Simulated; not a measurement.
# O7Be4Te, r2SCAN: a self-consistent calculation at fixed positions

Program: an electronic-structure code (development build), plane waves with its own PAW datasets. The cell matches entry 2106455 of the Crystallography Open Database, at 1.006 times its volume per atom.

## Input

Lengths are in Å, energies in eV and positions fractional. Keys for the starting density, mixing and convergence are left out.

```yaml
crystal:
  lattice:
    - [0.0, 3.795658, 3.795658]
    - [3.795658, 0.0, 3.795658]
    - [3.795658, 3.795658, 0.0]
  atoms:
    - { symbol: O, position: [0.75, 0.75, 0.75] }
    - { symbol: O, position: [0.7468, 0.2532, 0.2532] }
    - { symbol: O, position: [0.7468, 0.2532, 0.7468] }
    - { symbol: O, position: [0.2532, 0.7468, 0.7468] }
    - { symbol: O, position: [0.2532, 0.7468, 0.2532] }
    - { symbol: O, position: [0.7468, 0.7468, 0.2532] }
    - { symbol: O, position: [0.2532, 0.2532, 0.7468] }
    - { symbol: Be, position: [0.627, 0.627, 0.627] }
    - { symbol: Be, position: [0.119, 0.627, 0.627] }
    - { symbol: Be, position: [0.627, 0.627, 0.119] }
    - { symbol: Be, position: [0.627, 0.119, 0.627] }
    - { symbol: Te, position: [0.0, 0.0, 0.0] }
kpoints:
  mp_grid: { grid: [4, 4, 4], shift: [0.0, 0.0, 0.0] }
magnetization:
  spin_polarized: false
scf:
  occupations: { method: fermi_dirac }
  lower_state_search: "off"
hamiltonian:
  pseudopotentials: { kind: paw }
  xc: r2scan
basis:
  ecutwfc: 500
```

## Result

- Free energy: -11358.3488 eV per cell, -946.5291 eV per atom (its zero depends on the PAW datasets)
- Energy extrapolated to zero smearing: -11358.3488 eV per cell
- Valence electrons: 66
- k-points at the start of the run: 8
- Spin: not polarised

Electrons near each atom are the smooth valence density's integral over a sphere (radii in Å: O 0.95, Be 1.31, Te 1.40). The spheres may overlap, only waves up to 11 Å⁻¹ are summed, and the values aren't ionic charges.

| Atom | Electrons |
|---|---|
| O 1 | 6.01 |
| O 2 | 5.91 |
| O 3 | 5.91 |
| O 4 | 5.91 |
| O 5 | 5.91 |
| O 6 | 5.91 |
| O 7 | 5.91 |
| Be 8 | 4.52 |
| Be 9 | 4.52 |
| Be 10 | 4.52 |
| Be 11 | 4.52 |
| Te 12 | 15.27 |

Long-wave Fourier components of the smooth valence density, as the integral over the cell of the density times exp(-iG·r), in electrons:

| h k l | d, Å | Re | Im |
|---|---|---|---|
| 0 1 0 | 4.383 | 9.68 | 6.71 |
| 1 0 0 | 4.383 | 9.68 | 6.71 |
| 0 0 1 | 4.383 | 9.68 | 6.71 |
| 1 1 1 | 4.383 | 9.68 | -6.71 |
| 1 1 0 | 3.796 | 15.6 | 0.00 |
| 0 1 1 | 3.796 | 15.6 | 0.00 |
| 1 0 1 | 3.796 | 15.6 | 0.00 |
| 1 -1 0 | 2.684 | 4.01 | 0.00 |
| 0 1 -1 | 2.684 | 4.01 | 0.00 |
| 1 0 -1 | 2.684 | 4.01 | 0.00 |
| 1 2 1 | 2.684 | 4.01 | 0.00 |
| 2 1 1 | 2.684 | 4.01 | 0.00 |
| 1 1 2 | 2.684 | 4.01 | 0.00 |
| 0 2 1 | 2.289 | 7.61 | -3.45 |

This state isn't known to be the ground state.
